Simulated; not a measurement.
# Nd4Au2P4O2, PBE +U: a self-consistent calculation at fixed positions

Program: an electronic-structure code (development build), plane waves with its own PAW datasets. The cell is a slab in vacuum. It was generated, and needn't be a real material.

## Input

Lengths are in Å, energies in eV and positions fractional. Keys for the starting density, mixing and convergence are left out.

```yaml
crystal:
  lattice:
    - [7.519991, 0.0, 0.0]
    - [-1.206201, -7.443469, 0.0]
    - [0.0, 0.0, 15.94807]
  atoms:
    - { symbol: Nd, position: [0.764874, 0.889813, 0.124839], spin: 3.0 }
    - { symbol: Nd, position: [0.352851, 0.040538, 0.053684], spin: -3.0 }
    - { symbol: Nd, position: [0.347883, 0.514211, 0.134083], spin: -3.0 }
    - { symbol: Nd, position: [0.769349, 0.417414, 0.026831], spin: -3.0 }
    - { symbol: Au, position: [0.978021, 0.621937, 0.192751] }
    - { symbol: Au, position: [0.253726, 0.170182, 0.23845] }
    - { symbol: P, position: [0.058554, 0.208231, 0.118159] }
    - { symbol: P, position: [0.027285, 0.678805, 0.038904] }
    - { symbol: P, position: [0.661673, 0.569377, 0.221647] }
    - { symbol: P, position: [0.516996, 0.248021, 0.176273] }
    - { symbol: O, position: [0.424704, 0.873101, 0.149602] }
    - { symbol: O, position: [0.646728, 0.108452, 0.000319] }
kpoints:
  mp_grid: { grid: [3, 3, 1], shift: [0.0, 0.5, 0.0] }
magnetization:
  spin_polarized: true
scf:
  occupations: { method: fermi_dirac, width: 0.0654 }
hamiltonian:
  pseudopotentials: { kind: paw }
  xc: pbe
  hubbard:
    sites: [{ species: Nd, l: f, u_eff: 4.94 }]
    projectors: all-electron-ortho-atomic
basis:
  ecutwfc: 420
```

## Result

- Free energy: -59781.1629 eV per cell, -4981.7636 eV per atom (its zero depends on the PAW datasets)
- Energy extrapolated to zero smearing: -59781.1301 eV per cell
- Valence electrons: 126
- k-points at the start of the run: 5
- Spin: collinear
- Total spin moment of the cell: about -6.3 μB

Electrons near each atom are the smooth valence density's integral over a sphere (radii in Å: Nd 1.40, Au 1.40, P 1.39, O 0.95). The spheres may overlap, only waves up to 11 Å⁻¹ are summed, and the values aren't ionic charges. The spin moments are the program's own, from other spheres that don't overlap.

| Atom | Electrons | Spin moment, μB |
|---|---|---|
| Nd 1 | 11.36 | 2.97 |
| Nd 2 | 11.66 | -2.80 |
| Nd 3 | 11.54 | -3.00 |
| Nd 4 | 11.50 | -2.98 |
| Au 5 | 17.87 | 0.01 |
| Au 6 | 17.94 | 0.02 |
| P 7 | 4.47 | 0.04 |
| P 8 | 4.54 | 0.03 |
| P 9 | 4.48 | 0.03 |
| P 10 | 4.81 | 0.04 |
| O 11 | 5.59 | 0.02 |
| O 12 | 5.53 | 0.04 |

Long-wave Fourier components of the smooth valence density, as the integral over the cell of the density times exp(-iG·r), in electrons:

| h k l | d, Å | Re | Im |
|---|---|---|---|
| 0 0 1 | 15.948 | 73.3 | -80.9 |
| 0 0 2 | 7.974 | -9.33 | -67.4 |
| 0 1 0 | 7.444 | -1.62 | -5.67 |
| 1 0 0 | 7.423 | -1.57 | -6.71 |
| 0 1 1 | 6.745 | 0.63 | 2.45 |
| 0 1 -1 | 6.745 | 1.33 | -5.35 |
| 1 0 1 | 6.730 | -19.0 | 3.36 |
| 1 0 -1 | 6.730 | 9.65 | 8.84 |
| 1 -1 0 | 5.735 | -1.75 | -25.6 |
| 0 1 2 | 5.441 | 15.6 | 0.04 |
| 0 1 -2 | 5.441 | -2.16 | -5.67 |
| 1 0 2 | 5.433 | -12.3 | 21.3 |
| 1 0 -2 | 5.433 | -5.26 | 18.8 |
| 1 -1 1 | 5.396 | -27.8 | -22.2 |

This state isn't known to be the ground state. An open f shell has many self-consistent states, and a run often ends in a higher one.
